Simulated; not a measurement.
# P8W4, PBE: a self-consistent calculation at fixed positions

Program: an electronic-structure code (development build), plane waves with its own PAW datasets. The cell is strained, with displaced atoms. It was generated, and needn't be a real material.

## Input

Lengths are in Å, energies in eV and positions fractional. Keys for the starting density, mixing and convergence are left out.

```yaml
crystal:
  lattice:
    - [6.348627, -0.154439, -0.03263]
    - [1.7233, -5.545715, -0.022381]
    - [0.025637, -0.012677, -4.987367]
  atoms:
    - { symbol: P, position: [0.225613, 0.126112, 0.876817] }
    - { symbol: P, position: [0.727625, 0.15377, 0.903383] }
    - { symbol: P, position: [0.275201, 0.826032, 0.376496] }
    - { symbol: P, position: [0.810669, 0.842817, 0.356053] }
    - { symbol: P, position: [0.158184, 0.430435, 0.261209] }
    - { symbol: P, position: [0.588034, 0.412747, 0.202389] }
    - { symbol: P, position: [0.394527, 0.595149, 0.682121] }
    - { symbol: P, position: [0.891603, 0.578403, 0.699723] }
    - { symbol: W, position: [0.030547, 0.843507, 0.036427] }
    - { symbol: W, position: [0.54144, 0.828731, 0.973546] }
    - { symbol: W, position: [0.434843, 0.175233, 0.476044] }
    - { symbol: W, position: [0.945286, 0.194886, 0.46112] }
kpoints:
  mp_grid: { grid: [3, 3, 4], shift: [0.5, 0.5, 0.0] }
magnetization:
  spin_polarized: false
scf:
  occupations: { method: fermi_dirac }
hamiltonian:
  pseudopotentials: { kind: paw }
  xc: pbe
basis:
  ecutwfc: 420
```

## Result

- Free energy: -47583.8082 eV per cell, -3965.3173 eV per atom (its zero depends on the PAW datasets)
- Energy extrapolated to zero smearing: -47583.7435 eV per cell
- Valence electrons: 96
- k-points at the start of the run: 19
- Spin: not polarised

Electrons near each atom are the smooth valence density's integral over a sphere (radii in Å: P 1.39, W 1.40). The spheres may overlap, only waves up to 11 Å⁻¹ are summed, and the values aren't ionic charges.

| Atom | Electrons |
|---|---|
| P 1 | 5.10 |
| P 2 | 5.17 |
| P 3 | 5.44 |
| P 4 | 5.44 |
| P 5 | 5.18 |
| P 6 | 5.13 |
| P 7 | 5.06 |
| P 8 | 4.79 |
| W 9 | 13.20 |
| W 10 | 12.78 |
| W 11 | 12.88 |
| W 12 | 12.66 |

Long-wave Fourier components of the smooth valence density, as its integral over the cell times exp(-iG·r), in electrons:

| h k l | d, Å | Re | Im |
|---|---|---|---|
| 1 0 0 | 6.017 | 0.13 | -1.32 |
| 0 1 0 | 5.502 | 16.4 | -0.39 |
| 0 0 1 | 4.987 | -0.96 | -6.04 |
| 1 1 0 | 4.919 | 0.52 | 0.08 |
| 1 0 1 | 3.855 | -1.99 | -1.52 |
| 1 0 -1 | 3.824 | 0.26 | 6.71 |
| 0 1 1 | 3.704 | 1.96 | 22.7 |
| 0 1 -1 | 3.686 | 5.99 | 25.3 |
| 1 -1 0 | 3.536 | 1.32 | 0.06 |
| 1 1 1 | 3.521 | 5.98 | -2.74 |
| 1 1 -1 | 3.483 | -2.29 | 3.83 |
| 2 1 0 | 3.088 | 16.2 | 2.95 |
| 2 0 0 | 3.008 | 18.5 | 4.75 |
| 1 -1 1 | 2.887 | -0.23 | -1.69 |

This state isn't known to be the ground state.
